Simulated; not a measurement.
# Au3In3Sm3, PBE: a self-consistent calculation at fixed positions

Program: an electronic-structure code (development build), plane waves with its own PAW datasets. The cell matches entry 1510196 of the Crystallography Open Database, at 0.967 times its volume per atom.

## Input

Lengths are in Å, energies in eV and positions fractional. Keys for the starting density, mixing and convergence are left out.

```yaml
crystal:
  lattice:
    - [7.63079629, 0.0, 0.0]
    - [-3.81539814, 6.60846144, 0.0]
    - [0.0, 0.0, 3.99835529]
  atoms:
    - { symbol: Au, position: [0.3333, 0.6667, 0.0] }
    - { symbol: Au, position: [0.6667, 0.3333, 0.0] }
    - { symbol: In, position: [0.245, 0.0, 0.0] }
    - { symbol: In, position: [0.755, 0.755, 0.0] }
    - { symbol: In, position: [0.0, 0.245, 0.0] }
    - { symbol: Sm, position: [0.585, 0.0, 0.5], spin: 5.0 }
    - { symbol: Sm, position: [0.415, 0.415, 0.5], spin: -5.0 }
    - { symbol: Sm, position: [0.0, 0.585, 0.5], spin: 5.0 }
    - { symbol: Au, position: [0.0, 0.0, 0.5] }
kpoints:
  mp_grid: { grid: [3, 3, 5], shift: [0.0, 0.0, 0.0] }
magnetization:
  spin_polarized: true
scf:
  occupations: { method: fermi_dirac }
hamiltonian:
  pseudopotentials: { kind: paw }
  xc: pbe
basis:
  ecutwfc: 420
```

## Result

- Free energy: -80981.0296 eV per cell, -8997.8922 eV per atom (its zero depends on the PAW datasets)
- Energy extrapolated to zero smearing: -80980.6579 eV per cell
- Valence electrons: 144
- k-points at the start of the run: 12
- Spin: collinear
- Total spin moment of the cell: about 5.7 μB

Electrons near each atom are the smooth valence density's integral over a sphere (radii in Å: Au 1.40, In 1.40, Sm 1.40). The spheres may overlap, only waves up to 11 Å⁻¹ are summed, and the values aren't ionic charges. The spin moments are the program's own, from other spheres that don't overlap.

| Atom | Electrons | Spin moment, μB |
|---|---|---|
| Au 1 | 17.97 | 0.00 |
| Au 2 | 17.97 | 0.00 |
| In 3 | 11.62 | -0.01 |
| In 4 | 11.62 | 0.00 |
| In 5 | 11.62 | -0.01 |
| Sm 6 | 13.80 | 5.56 |
| Sm 7 | 13.80 | -5.57 |
| Sm 8 | 13.80 | 5.56 |
| Au 9 | 18.09 | 0.00 |

Long-wave Fourier components of the smooth valence density, as its integral over the cell times exp(-iG·r), in electrons:

| h k l | d, Å | Re | Im |
|---|---|---|---|
| 1 -1 0 | 6.609 | 2.18 | 0.00 |
| 0 1 0 | 6.609 | 2.20 | 0.00 |
| 1 0 0 | 6.609 | 2.20 | 0.00 |
| 0 0 1 | 3.998 | 9.47 | 0.00 |
| 1 -2 0 | 3.815 | 20.2 | 2.58 |
| 2 -1 0 | 3.815 | 20.2 | -2.58 |
| 1 1 0 | 3.815 | 20.2 | 2.58 |
| 1 -1 1 | 3.421 | -10.1 | 0.00 |
| 1 -1 -1 | 3.421 | -10.1 | 0.00 |
| 0 1 1 | 3.421 | -10.0 | 0.00 |
| 0 1 -1 | 3.421 | -10.0 | 0.00 |
| 1 0 1 | 3.421 | -10.0 | 0.00 |
| 1 0 -1 | 3.421 | -10.0 | 0.00 |
| 2 -2 0 | 3.304 | 10.5 | 0.00 |

This state isn't known to be the ground state. An open f shell has many self-consistent states, and a run often ends in a higher one.
